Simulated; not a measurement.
# S6PdNb2, RPBE: a self-consistent calculation at fixed positions

Program: an electronic-structure code (development build), plane waves with its own PAW datasets. The cell is disordered. It was generated, and needn't be a real material.

## Input

Lengths are in Å, energies in eV and positions fractional. Keys for the starting density, mixing and convergence are left out.

```yaml
crystal:
  lattice:
    - [5.37518, 0.17945, 0.301247]
    - [0.144601, 4.697153, 1.070314]
    - [-0.802549, 0.361767, 6.914399]
  atoms:
    - { symbol: S, position: [0.147317, 0.137342, 0.989503] }
    - { symbol: S, position: [0.7402, 0.403155, 0.990197] }
    - { symbol: Pd, position: [0.278373, 0.675812, 0.860265] }
    - { symbol: S, position: [0.747346, 0.313753, 0.354428] }
    - { symbol: S, position: [0.561134, 0.573508, 0.577955] }
    - { symbol: Nb, position: [0.749487, 0.988225, 0.761051] }
    - { symbol: Nb, position: [0.02469, 0.764825, 0.421128] }
    - { symbol: S, position: [0.302332, 0.252713, 0.392749] }
    - { symbol: S, position: [0.499838, 0.862912, 0.217118] }
kpoints:
  mp_grid: { grid: [4, 4, 3], shift: [0.5, 0.5, 0.5] }
magnetization:
  spin_polarized: false
scf:
  occupations: { method: gaussian, width: 0.0227 }
  lower_state_search: "off"
hamiltonian:
  pseudopotentials: { kind: paw }
  xc: rpbe
basis:
  ecutwfc: 420
```

## Result

- Free energy: -21528.0329 eV per cell, -2392.0037 eV per atom (its zero depends on the PAW datasets)
- Energy extrapolated to zero smearing: -21528.0316 eV per cell
- Valence electrons: 80
- k-points at the start of the run: 24
- Spin: not polarised

Electrons near each atom are the smooth valence density's integral over a sphere (radii in Å: S 1.32, Pd 1.40, Nb 1.40). The spheres may overlap, only waves up to 11 Å⁻¹ are summed, and the values aren't ionic charges.

| Atom | Electrons |
|---|---|
| S 1 | 5.18 |
| S 2 | 5.20 |
| Pd 3 | 17.07 |
| S 4 | 5.26 |
| S 5 | 5.27 |
| Nb 6 | 10.89 |
| Nb 7 | 10.86 |
| S 8 | 5.17 |
| S 9 | 5.18 |

Long-wave Fourier components of the smooth valence density, as its integral over the cell times exp(-iG·r), in electrons:

| h k l | d, Å | Re | Im |
|---|---|---|---|
| 0 0 1 | 6.694 | 1.10 | 9.32 |
| 1 0 0 | 5.354 | -0.59 | -3.87 |
| 0 1 0 | 4.624 | 0.29 | 14.8 |
| 0 1 1 | 4.409 | -9.69 | 0.11 |
| 1 0 -1 | 4.356 | -5.20 | -4.13 |
| 1 0 1 | 4.025 | -2.60 | -9.93 |
| 1 1 0 | 3.674 | 15.4 | 8.46 |
| 1 1 1 | 3.465 | -2.31 | 2.88 |
| 0 1 -1 | 3.396 | 7.28 | -0.52 |
| 1 -1 0 | 3.348 | -7.24 | 5.15 |
| 0 0 2 | 3.347 | -0.90 | 22.5 |
| 1 -1 -1 | 3.344 | 7.58 | 13.9 |
| 0 1 2 | 3.150 | -17.7 | -7.27 |
| 1 1 -1 | 3.022 | 12.5 | -16.0 |

This state isn't known to be the ground state.
